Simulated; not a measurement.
# F8La7S8, PBE: a self-consistent calculation at fixed positions

Program: an electronic-structure code (development build), plane waves with its own PAW datasets. The cell is a crystal's, with a point defect. It was generated, and needn't be a real material.

## Input

Lengths are in Å, energies in eV and positions fractional. Keys for the starting density, mixing and convergence are left out.

```yaml
crystal:
  lattice:
    - [7.853491, -0.120477, -0.019407]
    - [-0.120477, 7.849251, -0.053273]
    - [-0.016741, -0.045955, 7.044851]
  atoms:
    - { symbol: F, position: [0.386571, 0.118079, 0.013559] }
    - { symbol: F, position: [0.369833, 0.620281, 0.995715] }
    - { symbol: F, position: [0.870009, 0.106688, 0.982952] }
    - { symbol: F, position: [0.872875, 0.619821, 0.017408] }
    - { symbol: F, position: [0.122395, 0.390051, 0.983825] }
    - { symbol: F, position: [0.153499, 0.878387, 0.014055] }
    - { symbol: F, position: [0.626003, 0.374754, 0.013938] }
    - { symbol: F, position: [0.633558, 0.881042, 0.998493] }
    - { symbol: La, position: [0.121695, 0.120797, 0.239207] }
    - { symbol: La, position: [0.132469, 0.643967, 0.222975] }
    - { symbol: La, position: [0.620359, 0.125189, 0.215771] }
    - { symbol: La, position: [0.618156, 0.634761, 0.237126] }
    - { symbol: La, position: [0.366403, 0.371647, 0.770434] }
    - { symbol: La, position: [0.869881, 0.34813, 0.77502] }
    - { symbol: La, position: [0.863998, 0.875616, 0.770307] }
    - { symbol: S, position: [0.131234, 0.113028, 0.652264] }
    - { symbol: S, position: [0.103488, 0.601481, 0.618616] }
    - { symbol: S, position: [0.637727, 0.129901, 0.642307] }
    - { symbol: S, position: [0.599846, 0.622195, 0.671405] }
    - { symbol: S, position: [0.355081, 0.37542, 0.343683] }
    - { symbol: S, position: [0.382511, 0.866742, 0.331839] }
    - { symbol: S, position: [0.883761, 0.373911, 0.338444] }
    - { symbol: S, position: [0.874443, 0.871909, 0.354099] }
kpoints:
  mp_grid: { grid: [3, 3, 3], shift: [0.0, 0.0, 0.5] }
magnetization:
  spin_polarized: false
scf:
  occupations: { method: gaussian, width: 0.0262 }
  lower_state_search: "off"
hamiltonian:
  pseudopotentials: { kind: paw }
  xc: pbe
basis:
  ecutwfc: 420
```

## Result

- Free energy: -57473.9666 eV per cell, -2498.8681 eV per atom (its zero depends on the PAW datasets)
- Energy extrapolated to zero smearing: -57473.9627 eV per cell
- Valence electrons: 181
- k-points at the start of the run: 14
- Spin: not polarised

Electrons near each atom are the smooth valence density's integral over a sphere (radii in Å: F 0.96, La 1.40, S 1.32). The spheres may overlap, only waves up to 11 Å⁻¹ are summed, and the values aren't ionic charges.

| Atom | Electrons |
|---|---|
| F 1 | 6.70 |
| F 2 | 6.70 |
| F 3 | 6.75 |
| F 4 | 6.71 |
| F 5 | 6.72 |
| F 6 | 6.69 |
| F 7 | 6.73 |
| F 8 | 6.71 |
| La 9 | 8.20 |
| La 10 | 8.27 |
| La 11 | 8.21 |
| La 12 | 8.18 |
| La 13 | 8.17 |
| La 14 | 8.24 |
| La 15 | 8.18 |
| S 16 | 5.33 |
| S 17 | 5.24 |
| S 18 | 5.37 |
| S 19 | 5.26 |
| S 20 | 5.40 |
| S 21 | 5.37 |
| S 22 | 5.33 |
| S 23 | 5.44 |

Long-wave Fourier components of the smooth valence density, as the integral over the cell of the density times exp(-iG·r), in electrons:

| h k l | d, Å | Re | Im |
|---|---|---|---|
| 1 0 0 | 7.851 | 5.06 | 5.59 |
| 0 1 0 | 7.846 | -4.06 | -5.82 |
| 0 0 1 | 7.044 | 37.8 | -10.4 |
| 1 -1 0 | 5.637 | 5.63 | 3.69 |
| 1 1 0 | 5.466 | 0.87 | 8.48 |
| 0 1 -1 | 5.277 | -8.29 | 4.95 |
| 1 0 -1 | 5.256 | 4.81 | -4.00 |
| 1 0 1 | 5.230 | -9.02 | 6.70 |
| 0 1 1 | 5.207 | 8.89 | -4.91 |
| 1 -1 1 | 4.414 | -7.06 | 7.14 |
| 1 -1 -1 | 4.388 | 2.51 | -8.27 |
| 1 1 -1 | 4.346 | 6.74 | 0.70 |
| 1 1 1 | 4.292 | -5.55 | 1.89 |
| 2 0 0 | 3.925 | -2.93 | -5.16 |

This state isn't known to be the ground state.
